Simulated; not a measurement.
# Pb2V2O6, r2SCAN: a self-consistent calculation at fixed positions

Program: an electronic-structure code (development build), plane waves with its own PAW datasets. The cell matches entry 4004042 of the Crystallography Open Database, at 1.006 times its volume per atom.

## Input

Lengths are in Å, energies in eV and positions fractional. Keys for the starting density, mixing and convergence are left out.

```yaml
crystal:
  lattice:
    - [3.8112254, 0.0, 4.68579408]
    - [0.0, 3.8112254, 0.0]
    - [3.8112254, 0.0, -4.68579408]
  atoms:
    - { symbol: Pb, position: [0.0, 0.0, 0.0] }
    - { symbol: Pb, position: [0.5, 0.0, 0.5] }
    - { symbol: V, position: [0.0334, 0.5, 0.4666] }
    - { symbol: V, position: [0.5334, 0.5, 0.9666] }
    - { symbol: O, position: [0.3551, 0.5, 0.1449] }
    - { symbol: O, position: [0.8551, 0.5, 0.6449] }
    - { symbol: O, position: [0.09445, 0.0, 0.40555] }
    - { symbol: O, position: [0.59445, 0.0, 0.90555] }
    - { symbol: O, position: [0.34445, 0.5, 0.65555] }
    - { symbol: O, position: [0.84445, 0.5, 0.15555] }
kpoints:
  mp_grid: { grid: [3, 5, 3], shift: [0.0, 0.0, 0.0] }
magnetization:
  spin_polarized: true
scf:
  occupations: { method: fermi_dirac, width: 0.015 }
hamiltonian:
  pseudopotentials: { kind: paw }
  xc: r2scan
basis:
  ecutwfc: 500
```

## Result

- Free energy: -33092.9708 eV per cell, -3309.2971 eV per atom (its zero depends on the PAW datasets)
- Energy extrapolated to zero smearing: -33092.9708 eV per cell
- Valence electrons: 90
- k-points at the start of the run: 23 (the crystal's symmetry wasn't imposed)
- Spin: collinear
- Total spin moment of the cell: about 0.0 μB

Electrons near each atom are the smooth valence density's integral over a sphere (radii in Å: Pb 1.40, V 1.40, O 0.95). The spheres may overlap, only waves up to 11 Å⁻¹ are summed, and the values aren't ionic charges. The spin moments are the program's own, from other spheres that don't overlap.

| Atom | Electrons | Spin moment, μB |
|---|---|---|
| Pb 1 | 11.90 | 0.00 |
| Pb 2 | 11.90 | 0.00 |
| V 3 | 13.34 | -0.72 |
| V 4 | 13.34 | 0.72 |
| O 5 | 5.71 | -0.09 |
| O 6 | 5.71 | 0.09 |
| O 7 | 5.74 | -0.01 |
| O 8 | 5.74 | 0.01 |
| O 9 | 5.73 | 0.00 |
| O 10 | 5.73 | 0.00 |

Long-wave Fourier components of the smooth valence density, as its integral over the cell times exp(-iG·r), in electrons:

| h k l | d, Å | Re | Im |
|---|---|---|---|
| 1 0 -1 | 4.686 | -3.75 | 17.9 |
| 0 1 0 | 3.811 | -10.5 | 0.00 |
| 1 0 1 | 3.811 | -10.5 | 0.00 |
| 0 0 2 | 2.957 | 27.4 | -1.97 |
| 1 1 -1 | 2.957 | 27.4 | 1.97 |
| 1 -1 -1 | 2.957 | 27.4 | 1.97 |
| 2 0 0 | 2.957 | 27.4 | 1.97 |
| 1 1 1 | 2.695 | 19.9 | 0.00 |
| 1 -1 1 | 2.695 | 19.9 | 0.00 |
| 2 0 -2 | 2.343 | 3.03 | -24.0 |
| 0 1 2 | 2.336 | 6.10 | 15.5 |
| 0 1 -2 | 2.336 | 6.10 | -15.5 |
| 2 1 0 | 2.336 | 6.10 | -15.5 |
| 2 -1 0 | 2.336 | 6.10 | -15.5 |

This state isn't known to be the ground state.
